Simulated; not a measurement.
# Sr9Ru3Tm3, PBE: a self-consistent calculation at fixed positions

Program: an electronic-structure code (development build), plane waves with its own PAW datasets. The cell is a known structure type with other elements put in, at an estimated volume. It was generated, and needn't be a real material.

## Input

Lengths are in Å, energies in eV and positions fractional. Keys for the starting density, mixing and convergence are left out.

```yaml
crystal:
  lattice:
    - [7.15353, 0.0, 0.0]
    - [0.0, 7.15353, 0.0]
    - [0.0, 0.0, 7.15353]
  atoms:
    - { symbol: Sr, position: [0.5, 0.5, 0.5] }
    - { symbol: Sr, position: [0.2113, 0.2113, 0.2113] }
    - { symbol: Sr, position: [0.7887, 0.2113, 0.2113] }
    - { symbol: Sr, position: [0.7887, 0.7887, 0.2113] }
    - { symbol: Sr, position: [0.2113, 0.7887, 0.2113] }
    - { symbol: Sr, position: [0.2113, 0.7887, 0.7887] }
    - { symbol: Sr, position: [0.7887, 0.7887, 0.7887] }
    - { symbol: Sr, position: [0.7887, 0.2113, 0.7887] }
    - { symbol: Sr, position: [0.2113, 0.2113, 0.7887] }
    - { symbol: Ru, position: [0.5, 0.0, 0.0] }
    - { symbol: Ru, position: [0.0, 0.5, 0.0] }
    - { symbol: Ru, position: [0.0, 0.0, 0.5] }
    - { symbol: Tm, position: [0.0, 0.5, 0.5] }
    - { symbol: Tm, position: [0.5, 0.0, 0.5] }
    - { symbol: Tm, position: [0.5, 0.5, 0.0] }
kpoints:
  mp_grid: { grid: [3, 3, 3], shift: [0.0, 0.0, 0.0] }
magnetization:
  spin_polarized: false
scf:
  occupations: { method: gaussian, width: 0.1806 }
  lower_state_search: "off"
hamiltonian:
  pseudopotentials: { kind: paw }
  xc: pbe
basis:
  ecutwfc: 420
```

## Result

- Free energy: -88256.7556 eV per cell, -5883.7837 eV per atom (its zero depends on the PAW datasets)
- Energy extrapolated to zero smearing: -88256.3774 eV per cell
- Valence electrons: 207
- k-points at the start of the run: 4
- Spin: not polarised

Electrons near each atom are the smooth valence density's integral over a sphere (radii in Å: Sr 1.40, Ru 1.40, Tm 1.40). The spheres may overlap, only waves up to 11 Å⁻¹ are summed, and the values aren't ionic charges.

| Atom | Electrons |
|---|---|
| Sr 1 | 8.17 |
| Sr 2 | 8.35 |
| Sr 3 | 8.35 |
| Sr 4 | 8.35 |
| Sr 5 | 8.35 |
| Sr 6 | 8.35 |
| Sr 7 | 8.35 |
| Sr 8 | 8.35 |
| Sr 9 | 8.35 |
| Ru 10 | 15.14 |
| Ru 11 | 15.14 |
| Ru 12 | 15.14 |
| Tm 13 | 21.01 |
| Tm 14 | 21.01 |
| Tm 15 | 21.01 |

Long-wave Fourier components of the smooth valence density, as its integral over the cell times exp(-iG·r), in electrons:

| h k l | d, Å | Re | Im |
|---|---|---|---|
| 0 0 1 | 7.154 | 1.45 | 0.00 |
| 0 1 0 | 7.154 | 1.45 | 0.00 |
| 1 0 0 | 7.154 | 1.45 | 0.00 |
| 0 1 1 | 5.058 | -22.4 | 0.00 |
| 0 1 -1 | 5.058 | -22.4 | 0.00 |
| 1 0 1 | 5.058 | -22.4 | 0.00 |
| 1 0 -1 | 5.058 | -22.4 | 0.00 |
| 1 1 0 | 5.058 | -22.4 | 0.00 |
| 1 -1 0 | 5.058 | -22.4 | 0.00 |
| 1 1 1 | 4.130 | 12.6 | 0.00 |
| 1 1 -1 | 4.130 | 12.6 | 0.00 |
| 1 -1 1 | 4.130 | 12.6 | 0.00 |
| 1 -1 -1 | 4.130 | 12.6 | 0.00 |
| 0 0 2 | 3.577 | 51.5 | 0.00 |

This state isn't known to be the ground state.
